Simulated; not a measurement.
# Sr2Ag2As2, a composed functional: a self-consistent calculation at fixed positions

Program: an electronic-structure code (development build), plane waves with its own PAW datasets. The cell is strained, with displaced atoms. It was generated, and needn't be a real material.

## Input

Lengths are in Å, energies in eV and positions fractional. Keys for the starting density, mixing and convergence are left out.

```yaml
crystal:
  lattice:
    - [4.529498, 0.128641, 0.017255]
    - [-2.153343, 3.79835, 0.019944]
    - [0.031587, 0.060395, 8.052328]
  atoms:
    - { symbol: Sr, position: [0.031046, 0.026317, 0.007079] }
    - { symbol: Sr, position: [0.969805, 0.992664, 0.497807] }
    - { symbol: Ag, position: [0.353311, 0.681146, 0.751831] }
    - { symbol: Ag, position: [0.628496, 0.318125, 0.244401] }
    - { symbol: As, position: [0.319292, 0.657593, 0.263475] }
    - { symbol: As, position: [0.673358, 0.329552, 0.758459] }
kpoints:
  mp_grid: { grid: [5, 5, 3], shift: [0.0, 0.0, 0.0] }
magnetization:
  spin_polarized: false
scf:
  occupations: { method: fermi_dirac }
  lower_state_search: "off"
hamiltonian:
  pseudopotentials: { kind: paw }
  xc: { exchange: r2scan, correlation: pbe }
basis:
  ecutwfc: 500
```

## Result

- Free energy: -32049.9207 eV per cell, -5341.6534 eV per atom (its zero depends on the PAW datasets)
- Energy extrapolated to zero smearing: -32049.9188 eV per cell
- Valence electrons: 88
- k-points at the start of the run: 38
- Spin: not polarised

Electrons near each atom are the smooth valence density's integral over a sphere (radii in Å: Sr 1.40, Ag 1.40, As 1.40). The spheres may overlap, only waves up to 11 Å⁻¹ are summed, and the values aren't ionic charges.

| Atom | Electrons |
|---|---|
| Sr 1 | 8.05 |
| Sr 2 | 8.05 |
| Ag 3 | 18.22 |
| Ag 4 | 18.24 |
| As 5 | 14.29 |
| As 6 | 14.25 |

Long-wave Fourier components of the smooth valence density, as the integral over the cell of the density times exp(-iG·r), in electrons:

| h k l | d, Å | Re | Im |
|---|---|---|---|
| 0 0 1 | 8.052 | 0.38 | -0.45 |
| 0 0 2 | 4.026 | -41.2 | 2.19 |
| 1 0 0 | 4.003 | -17.9 | -1.39 |
| 0 1 0 | 3.858 | -12.5 | -1.22 |
| 1 -1 0 | 3.809 | -13.2 | 0.22 |
| 1 0 1 | 3.605 | 0.87 | -0.07 |
| 1 0 -1 | 3.565 | -1.53 | -0.91 |
| 0 1 1 | 3.499 | -6.44 | -2.39 |
| 0 1 -1 | 3.459 | 6.20 | -3.13 |
| 1 -1 -1 | 3.445 | 6.49 | -0.51 |
| 1 -1 1 | 3.441 | -6.57 | -4.56 |
| 1 0 2 | 2.859 | 34.2 | 0.02 |
| 1 0 -2 | 2.819 | 31.1 | 2.04 |
| 0 1 2 | 2.806 | 26.7 | -1.44 |

This state isn't known to be the ground state.
